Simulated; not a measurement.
# CdClF6, a composed functional: a self-consistent calculation at fixed positions

Program: an electronic-structure code (development build), plane waves with its own PAW datasets. The cell is a known structure type with other elements put in, then strained and with its atoms displaced. It was generated, and needn't be a real material.

## Input

Lengths are in Å, energies in eV and positions fractional. Keys for the starting density, mixing and convergence are left out.

```yaml
crystal:
  lattice:
    - [2.687488, 4.543525, 0.002436]
    - [-2.642599, 4.517609, -0.000693]
    - [-0.012107, -3.01946, 4.819697]
  atoms:
    - { symbol: Cd, position: [0.519714, 0.488449, 0.490819] }
    - { symbol: Cl, position: [0.992374, 0.996895, 0.990022] }
    - { symbol: F, position: [0.24085, 0.646154, 0.788846] }
    - { symbol: F, position: [0.930574, 0.230236, 0.762114] }
    - { symbol: F, position: [0.629642, 0.920786, 0.78311] }
    - { symbol: F, position: [0.777367, 0.369497, 0.230033] }
    - { symbol: F, position: [0.07965, 0.785383, 0.231223] }
    - { symbol: F, position: [0.371777, 0.067477, 0.217137] }
kpoints:
  mp_grid: { grid: [4, 4, 4], shift: [0.0, 0.5, 0.0] }
magnetization:
  spin_polarized: false
scf:
  occupations: { method: cold, width: 0.0274 }
  lower_state_search: "off"
hamiltonian:
  pseudopotentials: { kind: paw }
  xc: { exchange: b88, correlation: pbe }
basis:
  ecutwfc: 420
```

## Result

- Free energy: -14205.5977 eV per cell, -1775.6997 eV per atom (its zero depends on the PAW datasets)
- Energy extrapolated to zero smearing: -14205.5975 eV per cell
- Valence electrons: 69
- k-points at the start of the run: 32
- Spin: not polarised

Electrons near each atom are the smooth valence density's integral over a sphere (radii in Å: Cd 1.40, Cl 1.28, F 0.96). The spheres may overlap, only waves up to 11 Å⁻¹ are summed, and the values aren't ionic charges.

| Atom | Electrons |
|---|---|
| Cd 1 | 18.53 |
| Cl 2 | 6.31 |
| F 3 | 6.62 |
| F 4 | 6.62 |
| F 5 | 6.63 |
| F 6 | 6.64 |
| F 7 | 6.62 |
| F 8 | 6.62 |

Long-wave Fourier components of the smooth valence density, as its integral over the cell times exp(-iG·r), in electrons:

| h k l | d, Å | Re | Im |
|---|---|---|---|
| 0 0 1 | 4.820 | -5.50 | -0.79 |
| 1 0 0 | 4.397 | -7.42 | 1.81 |
| 0 1 0 | 4.360 | -6.24 | -0.42 |
| 1 1 -1 | 4.323 | -8.38 | 2.24 |
| 1 0 -1 | 3.887 | 20.9 | -3.25 |
| 0 1 -1 | 3.867 | 22.8 | 1.23 |
| 1 1 0 | 3.840 | 23.3 | -2.40 |
| 1 0 1 | 2.847 | 13.4 | -1.63 |
| 0 1 1 | 2.835 | 14.4 | 2.53 |
| 1 1 -2 | 2.825 | 14.3 | -1.02 |
| 1 -1 0 | 2.665 | 0.38 | -2.20 |
| 2 1 -1 | 2.639 | -1.57 | -2.01 |
| 1 2 -1 | 2.617 | 2.44 | 0.69 |
| 1 0 -2 | 2.449 | -12.2 | 2.80 |

This state isn't known to be the ground state.
